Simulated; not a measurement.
# Na4Ag2As2, a composed functional +U: a self-consistent calculation at fixed positions

Program: an electronic-structure code (development build), plane waves with its own PAW datasets. The cell matches entry 7209310 of the Crystallography Open Database, at 1.008 times its volume per atom.

## Input

Lengths are in Å, energies in eV and positions fractional. Keys for the starting density, mixing and convergence are left out.

```yaml
crystal:
  lattice:
    - [4.406747, 3.689836, 0.0]
    - [4.406747, -3.689836, 0.0]
    - [0.0, 0.0, -5.604942]
  atoms:
    - { symbol: Na, position: [0.683, 0.963, 0.722] }
    - { symbol: Na, position: [0.317, 0.037, 0.222] }
    - { symbol: Na, position: [0.963, 0.683, 0.278] }
    - { symbol: Na, position: [0.037, 0.317, 0.778] }
    - { symbol: Ag, position: [0.5052, 0.5052, 0.0] }
    - { symbol: Ag, position: [0.4948, 0.4948, 0.5] }
    - { symbol: As, position: [0.2158, 0.7842, 0.75] }
    - { symbol: As, position: [0.7842, 0.2158, 0.25] }
kpoints:
  mp_grid: { grid: [3, 3, 3], shift: [0.0, 0.0, 0.0] }
magnetization:
  spin_polarized: false
scf:
  occupations: { method: fermi_dirac }
  lower_state_search: "off"
hamiltonian:
  pseudopotentials: { kind: paw }
  xc: { exchange: slater, correlation: vwn5 }
  hubbard:
    projectors: all-electron-ortho-atomic
    sites: [{ species: Ag, l: d, u_eff: 3.02 }]
basis:
  ecutwfc: 420
```

## Result

- Free energy: -30334.6244 eV per cell, -3791.8281 eV per atom (its zero depends on the PAW datasets)
- Energy extrapolated to zero smearing: -30334.6228 eV per cell
- Valence electrons: 104
- k-points at the start of the run: 8
- Spin: not polarised

Electrons near each atom are the smooth valence density's integral over a sphere (radii in Å: Na 1.40, Ag 1.40, As 1.40). The spheres may overlap, only waves up to 11 Å⁻¹ are summed, and the values aren't ionic charges.

| Atom | Electrons |
|---|---|
| Na 1 | 8.27 |
| Na 2 | 8.27 |
| Na 3 | 8.27 |
| Na 4 | 8.27 |
| Ag 5 | 18.19 |
| Ag 6 | 18.19 |
| As 7 | 14.08 |
| As 8 | 14.08 |

Eigenvalues of the Hubbard occupation matrices (for one spin):

- Ag 5 4d: 0.95 0.99 0.99 1.00 1.00
- Ag 6 4d: 0.95 0.99 0.99 1.00 1.00

Long-wave Fourier components of the smooth valence density, as the integral over the cell of the density times exp(-iG·r), in electrons:

| h k l | d, Å | Re | Im |
|---|---|---|---|
| 0 1 0 | 5.658 | -18.8 | 0.00 |
| 1 0 0 | 5.658 | -18.8 | 0.00 |
| 1 1 0 | 4.407 | 37.4 | 0.00 |
| 0 1 1 | 3.982 | -13.3 | -1.95 |
| 0 1 -1 | 3.982 | 13.3 | -1.95 |
| 1 0 1 | 3.982 | 13.3 | -1.95 |
| 1 0 -1 | 3.982 | -13.3 | -1.95 |
| 1 -1 0 | 3.690 | 2.48 | 0.00 |
| 1 1 1 | 3.464 | 0.00 | -5.71 |
| 1 1 -1 | 3.464 | 0.00 | -5.71 |
| 1 -1 1 | 3.082 | -17.3 | 0.00 |
| 1 -1 -1 | 3.082 | 17.3 | 0.00 |
| 0 2 0 | 2.829 | 9.58 | 0.00 |
| 2 0 0 | 2.829 | 9.58 | 0.00 |

This state isn't known to be the ground state.
